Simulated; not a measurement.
# Ga2Na6O8, revPBE: a self-consistent calculation at fixed positions

Program: an electronic-structure code (development build), plane waves with its own PAW datasets. The cell is a known structure type with other elements put in, then strained and with its atoms displaced. It was generated, and needn't be a real material.

## Input

Lengths are in Å, energies in eV and positions fractional. Keys for the starting density, mixing and convergence are left out.

```yaml
crystal:
  lattice:
    - [0.000319, 4.87418, 3.406438]
    - [-0.030877, -4.806177, 3.308314]
    - [6.711315, -0.01237, -3.38795]
  atoms:
    - { symbol: Ga, position: [0.142916, 0.128971, 0.252872] }
    - { symbol: Ga, position: [0.902241, 0.896576, 0.765646] }
    - { symbol: Na, position: [0.634427, 0.616521, 0.241918] }
    - { symbol: Na, position: [0.380694, 0.379418, 0.757259] }
    - { symbol: Na, position: [0.527924, 0.033605, 0.993822] }
    - { symbol: Na, position: [0.971648, 0.484001, 0.992022] }
    - { symbol: Na, position: [0.745714, 0.275074, 0.505344] }
    - { symbol: Na, position: [0.245371, 0.772946, 0.534056] }
    - { symbol: O, position: [0.758317, 0.737592, 0.005159] }
    - { symbol: O, position: [0.241521, 0.249712, 0.011007] }
    - { symbol: O, position: [0.497932, 0.475218, 0.481698] }
    - { symbol: O, position: [0.973291, 0.007379, 0.500735] }
    - { symbol: O, position: [0.33381, 0.903414, 0.257418] }
    - { symbol: O, position: [0.679206, 0.129292, 0.756557] }
    - { symbol: O, position: [0.897562, 0.346226, 0.264137] }
    - { symbol: O, position: [0.087431, 0.64513, 0.726915] }
kpoints:
  mp_grid: { grid: [4, 4, 3], shift: [0.5, 0.5, 0.5] }
magnetization:
  spin_polarized: false
scf:
  occupations: { method: fermi_dirac }
  lower_state_search: "off"
hamiltonian:
  pseudopotentials: { kind: paw }
  xc: revpbe
basis:
  ecutwfc: 420
```

## Result

- Free energy: -21049.9777 eV per cell, -1315.6236 eV per atom (its zero depends on the PAW datasets)
- Energy extrapolated to zero smearing: -21049.5907 eV per cell
- Valence electrons: 128
- k-points at the start of the run: 24
- Spin: not polarised

Electrons near each atom are the smooth valence density's integral over a sphere (radii in Å: Ga 1.40, Na 1.40, O 0.95). The spheres may overlap, only waves up to 11 Å⁻¹ are summed, and the values aren't ionic charges.

| Atom | Electrons |
|---|---|
| Ga 1 | 11.79 |
| Ga 2 | 11.67 |
| Na 3 | 8.41 |
| Na 4 | 8.34 |
| Na 5 | 8.39 |
| Na 6 | 8.54 |
| Na 7 | 8.61 |
| Na 8 | 8.49 |
| O 9 | 5.47 |
| O 10 | 5.51 |
| O 11 | 5.47 |
| O 12 | 5.44 |
| O 13 | 5.45 |
| O 14 | 5.49 |
| O 15 | 5.44 |
| O 16 | 5.49 |

Long-wave Fourier components of the smooth valence density, as its integral over the cell times exp(-iG·r), in electrons:

| h k l | d, Å | Re | Im |
|---|---|---|---|
| 0 0 1 | 6.696 | 0.54 | 1.45 |
| 1 0 -1 | 5.150 | 6.13 | 0.09 |
| 1 0 0 | 5.136 | 9.48 | 2.58 |
| 0 1 -1 | 5.080 | 7.61 | -1.96 |
| 0 1 0 | 5.040 | 5.98 | -6.05 |
| 1 -1 0 | 4.839 | 7.44 | -6.77 |
| 1 -1 1 | 3.934 | 1.15 | -2.48 |
| 1 -1 -1 | 3.910 | 3.85 | 4.89 |
| 1 0 -2 | 3.490 | -2.51 | 5.15 |
| 1 0 1 | 3.477 | -5.32 | 5.42 |
| 0 1 -2 | 3.476 | -10.3 | -2.51 |
| 0 1 1 | 3.438 | -5.70 | 0.14 |
| 1 1 -1 | 3.357 | 5.17 | -4.59 |
| 0 0 2 | 3.348 | -5.13 | 0.39 |

This state isn't known to be the ground state.
